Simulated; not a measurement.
# Ni2O4Pt4, PBE: a self-consistent calculation at fixed positions

Program: an electronic-structure code (development build), plane waves with its own PAW datasets. The cell is a slab in vacuum. It was generated, and needn't be a real material.

## Input

Lengths are in Å, energies in eV and positions fractional. Keys for the starting density, mixing and convergence are left out.

```yaml
crystal:
  lattice:
    - [7.713192, 0.0, 0.0]
    - [-0.488502, -2.704305, 0.0]
    - [0.0, 0.0, 14.949522]
  atoms:
    - { symbol: Ni, position: [0.007935, 0.744021, 0.084557] }
    - { symbol: Ni, position: [0.059567, 0.257208, 0.232978] }
    - { symbol: O, position: [0.895932, 0.186246, 0.123527] }
    - { symbol: O, position: [0.9434, 0.735695, 0.304611] }
    - { symbol: O, position: [0.126894, 0.332542, 0.007179] }
    - { symbol: O, position: [0.143215, 0.881515, 0.166773] }
    - { symbol: Pt, position: [0.64142, 0.079172, 0.042291] }
    - { symbol: Pt, position: [0.703871, 0.593056, 0.201089] }
    - { symbol: Pt, position: [0.368365, 0.426645, 0.115496] }
    - { symbol: Pt, position: [0.429165, 0.04725, 0.268604] }
kpoints:
  mp_grid: { grid: [3, 7, 1], shift: [0.5, 0.5, 0.0] }
magnetization:
  spin_polarized: false
scf:
  occupations: { method: fermi_dirac }
  lower_state_search: "off"
hamiltonian:
  pseudopotentials: { kind: paw }
  xc: pbe
basis:
  ecutwfc: 420
```

## Result

- Free energy: -64025.6744 eV per cell, -6402.5674 eV per atom (its zero depends on the PAW datasets)
- Energy extrapolated to zero smearing: -64025.4628 eV per cell
- Valence electrons: 132
- k-points at the start of the run: 11
- Spin: not polarised

Electrons near each atom are the smooth valence density's integral over a sphere (radii in Å: Ni 1.38, O 0.95, Pt 1.40). The spheres may overlap, only waves up to 11 Å⁻¹ are summed, and the values aren't ionic charges.

| Atom | Electrons |
|---|---|
| Ni 1 | 20.06 |
| Ni 2 | 18.98 |
| O 3 | 5.87 |
| O 4 | 5.46 |
| O 5 | 5.43 |
| O 6 | 6.01 |
| Pt 7 | 16.86 |
| Pt 8 | 16.94 |
| Pt 9 | 16.95 |
| Pt 10 | 16.90 |

Long-wave Fourier components of the smooth valence density, as its integral over the cell times exp(-iG·r), in electrons:

| h k l | d, Å | Re | Im |
|---|---|---|---|
| 0 0 1 | 14.950 | 61.6 | -92.2 |
| 1 0 0 | 7.590 | 9.18 | -0.83 |
| 0 0 2 | 7.475 | -23.1 | -56.1 |
| 1 0 1 | 6.768 | 2.52 | -3.84 |
| 1 0 -1 | 6.768 | 8.43 | 9.29 |
| 1 0 2 | 5.326 | -0.30 | -1.64 |
| 1 0 -2 | 5.326 | -2.08 | 12.5 |
| 0 0 3 | 4.983 | -9.23 | -2.46 |
| 1 0 3 | 4.166 | -2.38 | -0.65 |
| 1 0 -3 | 4.166 | -7.33 | 5.06 |
| 2 0 0 | 3.795 | 23.1 | -10.3 |
| 0 0 4 | 3.737 | 13.6 | -15.8 |
| 2 0 1 | 3.679 | 4.86 | -31.2 |
| 2 0 -1 | 3.679 | 5.79 | 4.87 |

This state isn't known to be the ground state.
